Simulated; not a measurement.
# TlSc3B, PBE: a self-consistent calculation at fixed positions

Program: an electronic-structure code (development build), plane waves with its own PAW datasets. The cell is disordered. It was generated, and needn't be a real material.

## Input

Lengths are in Å, energies in eV and positions fractional. Keys for the starting density, mixing and convergence are left out.

```yaml
crystal:
  lattice:
    - [5.003439, 0.231044, 0.887036]
    - [0.833592, 4.617612, -0.681215]
    - [0.142445, -0.014231, 4.315306]
  atoms:
    - { symbol: Tl, position: [0.36894, 0.999416, 0.073004] }
    - { symbol: Sc, position: [0.796562, 0.644543, 0.267687] }
    - { symbol: Sc, position: [0.990331, 0.067084, 0.682449] }
    - { symbol: Sc, position: [0.377762, 0.45266, 0.720671] }
    - { symbol: B, position: [0.733994, 0.154714, 0.244281] }
kpoints:
  mp_grid: { grid: [4, 4, 4], shift: [0.5, 0.5, 0.0] }
magnetization:
  spin_polarized: false
scf:
  occupations: { method: fermi_dirac }
  lower_state_search: "off"
hamiltonian:
  pseudopotentials: { kind: paw }
  xc: pbe
basis:
  ecutwfc: 420
```

## Result

- Free energy: -18006.6107 eV per cell, -3601.3221 eV per atom (its zero depends on the PAW datasets)
- Energy extrapolated to zero smearing: -18006.5468 eV per cell
- Valence electrons: 49
- k-points at the start of the run: 32
- Spin: not polarised

Electrons near each atom are the smooth valence density's integral over a sphere (radii in Å: Tl 1.40, Sc 1.40, B 1.15). The spheres may overlap, only waves up to 11 Å⁻¹ are summed, and the values aren't ionic charges.

| Atom | Electrons |
|---|---|
| Tl 1 | 11.63 |
| Sc 2 | 9.62 |
| Sc 3 | 9.66 |
| Sc 4 | 9.61 |
| B 5 | 2.73 |

Long-wave Fourier components of the smooth valence density, as its integral over the cell times exp(-iG·r), in electrons:

| h k l | d, Å | Re | Im |
|---|---|---|---|
| 1 0 0 | 4.845 | -2.11 | -2.19 |
| 0 1 0 | 4.570 | 5.44 | -1.14 |
| 0 0 1 | 4.149 | 2.68 | 1.02 |
| 1 1 0 | 3.784 | -0.62 | -3.93 |
| 1 0 1 | 3.610 | 3.43 | -3.32 |
| 0 1 -1 | 3.408 | -2.52 | 1.87 |
| 1 -1 0 | 3.000 | 8.85 | -3.73 |
| 1 1 1 | 2.841 | -12.8 | 10.2 |
| 1 0 -1 | 2.833 | -14.4 | -5.89 |
| 1 -1 1 | 2.824 | -18.9 | 4.43 |
| 0 1 1 | 2.819 | 12.6 | 0.30 |
| 1 1 -1 | 2.752 | 0.53 | -18.0 |
| 2 0 0 | 2.423 | -0.43 | 13.7 |
| 2 1 0 | 2.377 | 5.42 | -5.67 |

This state isn't known to be the ground state.
